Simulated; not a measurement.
# O6La2V2, PBE +U: a self-consistent calculation at fixed positions

Program: an electronic-structure code (development build), plane waves with its own PAW datasets. The cell matches entry 4124856 of the Crystallography Open Database, at 1.024 times its volume per atom. It carries a charge of +1 e.

## Input

Lengths are in Å, energies in eV and positions fractional. Keys for the starting density, mixing and convergence are left out.

```yaml
crystal:
  lattice:
    - [3.94085613, 3.94085613, 0.0]
    - [0.0, 3.94085613, 3.94085613]
    - [3.94085613, 0.0, 3.94085613]
  atoms:
    - { symbol: O, position: [0.0, 0.5, 0.5] }
    - { symbol: O, position: [0.5, 0.0, 0.0] }
    - { symbol: O, position: [0.0, 0.5, 0.0] }
    - { symbol: O, position: [0.5, 0.0, 0.5] }
    - { symbol: O, position: [0.0, 0.0, 0.5] }
    - { symbol: O, position: [0.5, 0.5, 0.0] }
    - { symbol: La, position: [0.0, 0.0, 0.0] }
    - { symbol: La, position: [0.5, 0.5, 0.5] }
    - { symbol: V, position: [0.25, 0.25, 0.25] }
    - { symbol: V, position: [0.75, 0.75, 0.75] }
kpoints:
  mp_grid: { grid: [4, 4, 4], shift: [0.0, 0.0, 0.0] }
magnetization:
  spin_polarized: true
scf:
  occupations: { method: fermi_dirac }
hamiltonian:
  pseudopotentials: { kind: paw }
  xc: pbe
  hubbard:
    projectors: all-electron-ortho-atomic
    sites: [{ species: V, l: d, u_eff: 3.73 }]
total_charge: 1
basis:
  ecutwfc: 420
```

## Result

- Free energy: -21751.5142 eV per cell, -2175.1514 eV per atom (its zero depends on the PAW datasets)
- Energy extrapolated to zero smearing: -21751.5081 eV per cell
- Valence electrons: 83
- k-points at the start of the run: 36 (the crystal's symmetry wasn't imposed)
- Spin: collinear
- Total spin moment of the cell: about 3.0 μB

Electrons near each atom are the smooth valence density's integral over a sphere (radii in Å: O 0.95, La 1.40, V 1.40). The spheres may overlap, only waves up to 11 Å⁻¹ are summed, and the values aren't ionic charges. The spin moments are the program's own, from other spheres that don't overlap.

| Atom | Electrons | Spin moment, μB |
|---|---|---|
| O 1 | 5.70 | -0.03 |
| O 2 | 5.70 | -0.03 |
| O 3 | 5.70 | -0.01 |
| O 4 | 5.70 | -0.01 |
| O 5 | 5.70 | -0.01 |
| O 6 | 5.70 | -0.01 |
| La 7 | 8.00 | 0.01 |
| La 8 | 8.00 | 0.01 |
| V 9 | 13.02 | 1.40 |
| V 10 | 12.95 | 0.97 |

Long-wave Fourier components of the smooth valence density, as the integral over the cell of the density times exp(-iG·r), in electrons:

| h k l | d, Å | Re | Im |
|---|---|---|---|
| 0 1 0 | 4.551 | 0.00 | -0.06 |
| 1 0 0 | 4.551 | 0.00 | -0.06 |
| 0 0 1 | 4.551 | 0.00 | -0.06 |
| 1 1 1 | 4.551 | 0.00 | 0.06 |
| 1 1 0 | 3.941 | -17.9 | 0.00 |
| 0 1 1 | 3.941 | -18.0 | 0.00 |
| 1 0 1 | 3.941 | -17.9 | 0.00 |
| 0 1 -1 | 2.787 | 13.9 | 0.00 |
| 1 0 -1 | 2.787 | 13.9 | 0.00 |
| 1 2 1 | 2.787 | 13.9 | 0.00 |
| 1 -1 0 | 2.787 | 13.9 | 0.00 |
| 2 1 1 | 2.787 | 13.9 | 0.00 |
| 1 1 2 | 2.787 | 13.9 | 0.00 |
| 0 2 1 | 2.376 | 0.00 | -0.03 |

This state isn't known to be the ground state.
